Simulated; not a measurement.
# O7SrAl2B2N, PBE: a self-consistent calculation at fixed positions

Program: an electronic-structure code (development build), plane waves with its own PAW datasets. The cell is a crystal's, with a point defect. It was generated, and needn't be a real material.

## Input

Lengths are in Å, energies in eV and positions fractional. Keys for the starting density, mixing and convergence are left out.

```yaml
crystal:
  lattice:
    - [2.480723, 4.341909, 0.030906]
    - [-2.440857, 4.318893, 0.003311]
    - [0.031609, -2.854789, 8.070077]
  atoms:
    - { symbol: O, position: [0.492302, 0.507911, 0.499778] }
    - { symbol: O, position: [0.322694, 0.955224, 0.794974] }
    - { symbol: O, position: [0.513362, 0.317818, 0.792318] }
    - { symbol: O, position: [0.958426, 0.520046, 0.79593] }
    - { symbol: O, position: [0.483886, 0.046092, 0.205458] }
    - { symbol: O, position: [0.042725, 0.673079, 0.20524] }
    - { symbol: O, position: [0.676389, 0.490107, 0.208788] }
    - { symbol: Sr, position: [0.000292, 0.998069, 0.997886] }
    - { symbol: Al, position: [0.565156, 0.57586, 0.711133] }
    - { symbol: Al, position: [0.431657, 0.429307, 0.288966] }
    - { symbol: B, position: [0.73937, 0.73902, 0.205037] }
    - { symbol: B, position: [0.266095, 0.261563, 0.794941] }
    - { symbol: "N", position: [0.120824, 0.091539, 0.44732] }
kpoints:
  mp_grid: { grid: [4, 4, 3], shift: [0.5, 0.5, 0.0] }
magnetization:
  spin_polarized: false
scf:
  occupations: { method: fermi_dirac }
  lower_state_search: "off"
hamiltonian:
  pseudopotentials: { kind: paw }
  xc: pbe
total_charge: -1
basis:
  ecutwfc: 420
```

## Result

- Free energy: -9290.2026 eV per cell, -714.6310 eV per atom (its zero depends on the PAW datasets)
- Energy extrapolated to zero smearing: -9290.0881 eV per cell
- Valence electrons: 70
- k-points at the start of the run: 24
- Spin: not polarised

Electrons near each atom are the smooth valence density's integral over a sphere (radii in Å: O 0.95, Sr 1.40, Al 1.40, B 1.15, N 1.02). The spheres may overlap, only waves up to 11 Å⁻¹ are summed, and the values aren't ionic charges.

| Atom | Electrons |
|---|---|
| O 1 | 5.83 |
| O 2 | 5.97 |
| O 3 | 5.93 |
| O 4 | 5.92 |
| O 5 | 5.95 |
| O 6 | 5.95 |
| O 7 | 5.92 |
| Sr 8 | 8.05 |
| Al 9 | 4.59 |
| Al 10 | 4.72 |
| B 11 | 5.00 |
| B 12 | 4.96 |
| N 13 | 4.29 |

Long-wave Fourier components of the smooth valence density, as its integral over the cell times exp(-iG·r), in electrons:

| h k l | d, Å | Re | Im |
|---|---|---|---|
| 0 0 1 | 8.081 | 7.78 | -1.56 |
| 1 1 -1 | 4.257 | -5.89 | 4.25 |
| 1 0 0 | 4.240 | -3.24 | -3.37 |
| 0 1 0 | 4.193 | -2.64 | -1.83 |
| 1 1 0 | 4.088 | 3.34 | -3.71 |
| 0 0 2 | 4.040 | -16.5 | 2.80 |
| 1 0 -1 | 4.032 | 0.88 | 3.77 |
| 0 1 -1 | 4.028 | 0.45 | 2.86 |
| 1 0 1 | 3.527 | 13.5 | 1.77 |
| 1 1 -2 | 3.510 | 15.1 | -3.81 |
| 0 1 1 | 3.477 | 12.7 | 1.31 |
| 1 1 1 | 3.242 | -1.58 | 3.29 |
| 0 1 -2 | 3.210 | 2.20 | -3.25 |
| 1 0 -2 | 3.194 | 1.63 | -3.88 |

This state isn't known to be the ground state.
